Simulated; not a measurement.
# Lu2Al4O8, a composed functional: a self-consistent calculation at fixed positions

Program: an electronic-structure code (development build), plane waves with its own PAW datasets. The cell is a known structure type with other elements put in, at an estimated volume. It was generated, and needn't be a real material.

## Input

Lengths are in Å, energies in eV and positions fractional. Keys for the starting density, mixing and convergence are left out.

```yaml
crystal:
  lattice:
    - [4.947102, 0.0, 0.0]
    - [-2.473551, 4.28432, 0.0]
    - [0.0, 0.0, 8.320515]
  atoms:
    - { symbol: Lu, position: [0.0, 0.0, 0.25] }
    - { symbol: Lu, position: [0.0, 0.0, 0.75] }
    - { symbol: Al, position: [0.3333, 0.6667, 0.05] }
    - { symbol: Al, position: [0.6666, 0.3333, 0.55] }
    - { symbol: Al, position: [0.3333, 0.6667, 0.45] }
    - { symbol: Al, position: [0.6667, 0.3334, 0.95] }
    - { symbol: O, position: [0.3333, 0.6667, 0.25] }
    - { symbol: O, position: [0.6666, 0.3333, 0.75] }
    - { symbol: O, position: [0.6667, 0.0, 0.0] }
    - { symbol: O, position: [0.6667, 0.6667, 0.5] }
    - { symbol: O, position: [0.0, 0.6667, 0.0] }
    - { symbol: O, position: [0.3333, 0.0, 0.5] }
    - { symbol: O, position: [0.3333, 0.3333, 0.0] }
    - { symbol: O, position: [0.0, 0.3333, 0.5] }
kpoints:
  mp_grid: { grid: [4, 4, 2], shift: [0.0, 0.0, 0.0] }
magnetization:
  spin_polarized: false
scf:
  occupations: { method: fermi_dirac }
  lower_state_search: "off"
hamiltonian:
  pseudopotentials: { kind: paw }
  xc:
    exchange: { pbe: { weight: 1.0, kappa: 0.478, mu: 0.1588 } }
    correlation: { pbe: { weight: 1.0, beta: 0.0338 } }
basis:
  ecutwfc: 420
```

## Result

- Free energy: -35974.6413 eV per cell, -2569.6172 eV per atom (its zero depends on the PAW datasets)
- Energy extrapolated to zero smearing: -35974.5638 eV per cell
- Valence electrons: 110
- k-points at the start of the run: 20
- Spin: not polarised

Electrons near each atom are the smooth valence density's integral over a sphere (radii in Å: Lu 1.40, Al 1.40, O 0.95). The spheres may overlap, only waves up to 11 Å⁻¹ are summed, and the values aren't ionic charges.

| Atom | Electrons |
|---|---|
| Lu 1 | 22.60 |
| Lu 2 | 22.60 |
| Al 3 | 5.48 |
| Al 4 | 5.48 |
| Al 5 | 5.48 |
| Al 6 | 5.48 |
| O 7 | 5.89 |
| O 8 | 5.89 |
| O 9 | 5.87 |
| O 10 | 5.87 |
| O 11 | 5.87 |
| O 12 | 5.87 |
| O 13 | 5.87 |
| O 14 | 5.87 |

Long-wave Fourier components of the smooth valence density, as its integral over the cell times exp(-iG·r), in electrons:

| h k l | d, Å | Re | Im |
|---|---|---|---|
| 0 1 0 | 4.284 | 32.3 | 0.00 |
| 1 0 0 | 4.284 | 32.3 | 0.00 |
| 1 -1 0 | 4.284 | 32.3 | 0.00 |
| 0 0 2 | 4.160 | -15.1 | 0.00 |
| 0 1 1 | 3.809 | 9.89 | 0.00 |
| 0 1 -1 | 3.809 | -9.89 | 0.00 |
| 1 0 1 | 3.809 | -9.89 | 0.00 |
| 1 0 -1 | 3.809 | 9.89 | 0.00 |
| 1 -1 1 | 3.809 | 9.89 | 0.00 |
| 1 -1 -1 | 3.809 | -9.89 | 0.00 |
| 0 1 2 | 2.985 | -30.3 | 0.00 |
| 0 1 -2 | 2.985 | -30.3 | 0.00 |
| 1 0 2 | 2.985 | -30.3 | 0.00 |
| 1 0 -2 | 2.985 | -30.3 | 0.00 |

This state isn't known to be the ground state.
